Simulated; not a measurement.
# O4Na2Ti2, r2SCAN +U: a self-consistent calculation at fixed positions

Program: an electronic-structure code (development build), plane waves with its own PAW datasets. The cell is a known structure type with other elements put in, at an estimated volume. It was generated, and needn't be a real material.

## Input

Lengths are in Å, energies in eV and positions fractional. Keys for the starting density, mixing and convergence are left out.

```yaml
crystal:
  lattice:
    - [1.55629437, 0.89852572, 5.11022198]
    - [-1.55629437, 2.69557716, 0.0]
    - [1.55629437, 4.4926286, -5.11022198]
  atoms:
    - { symbol: O, position: [0.0, 0.25, 0.25] }
    - { symbol: O, position: [0.5, 0.25, 0.75] }
    - { symbol: O, position: [0.0, 0.75, 0.75] }
    - { symbol: O, position: [0.5, 0.75, 0.25] }
    - { symbol: Na, position: [0.0, 0.5, 0.5] }
    - { symbol: Na, position: [0.5, 0.5, 0.0] }
    - { symbol: Ti, position: [0.0, 0.0, 0.0] }
    - { symbol: Ti, position: [0.5, 0.0, 0.5] }
kpoints:
  mp_grid: { grid: [4, 7, 4], shift: [0.5, 0.5, 0.5] }
magnetization:
  spin_polarized: true
scf:
  occupations: { method: cold, width: 0.0429 }
hamiltonian:
  pseudopotentials: { kind: paw }
  xc: r2scan
  hubbard:
    projectors: all-electron-ortho-atomic
    sites: [{ species: Ti, l: d, u_eff: 3.32 }]
basis:
  ecutwfc: 500
```

## Result

- Free energy: -10265.5784 eV per cell, -1283.1973 eV per atom (its zero depends on the PAW datasets)
- Energy extrapolated to zero smearing: -10265.5784 eV per cell
- Valence electrons: 66
- k-points at the start of the run: 56 (the crystal's symmetry wasn't imposed)
- Spin: collinear
- Total spin moment of the cell: about 2.0 μB

Electrons near each atom are the smooth valence density's integral over a sphere (radii in Å: O 0.95, Na 1.40, Ti 1.40). The spheres may overlap, only waves up to 11 Å⁻¹ are summed, and the values aren't ionic charges. The spin moments are the program's own, from other spheres that don't overlap.

| Atom | Electrons | Spin moment, μB |
|---|---|---|
| O 1 | 5.73 | 0.00 |
| O 2 | 5.73 | 0.00 |
| O 3 | 5.73 | 0.00 |
| O 4 | 5.73 | 0.00 |
| Na 5 | 8.89 | 0.00 |
| Na 6 | 8.89 | 0.00 |
| Ti 7 | 10.82 | 0.78 |
| Ti 8 | 10.82 | 0.78 |

Long-wave Fourier components of the smooth valence density, as its integral over the cell times exp(-iG·r), in electrons:

| h k l | d, Å | Re | Im |
|---|---|---|---|
| 1 0 -1 | 5.110 | 3.40 | 0.00 |
| 1 1 0 | 2.658 | -0.14 | 0.00 |
| 1 -1 -2 | 2.658 | 0.14 | 0.00 |
| 0 1 0 | 2.655 | 0.25 | 0.00 |
| 1 0 1 | 2.655 | 0.19 | 0.00 |
| 0 1 2 | 2.655 | 0.25 | 0.00 |
| 2 0 -2 | 2.555 | 9.00 | 0.00 |
| 1 -1 -1 | 2.543 | 8.83 | 0.00 |
| 0 0 2 | 2.543 | 8.73 | 0.00 |
| 1 1 1 | 2.543 | 8.83 | 0.00 |
| 1 1 -1 | 2.205 | 36.2 | 0.00 |
| 2 0 0 | 2.205 | 36.1 | 0.00 |
| 1 -1 -3 | 2.205 | 36.2 | 0.00 |
| 2 -1 -2 | 2.025 | -0.90 | 0.00 |

This state isn't known to be the ground state.
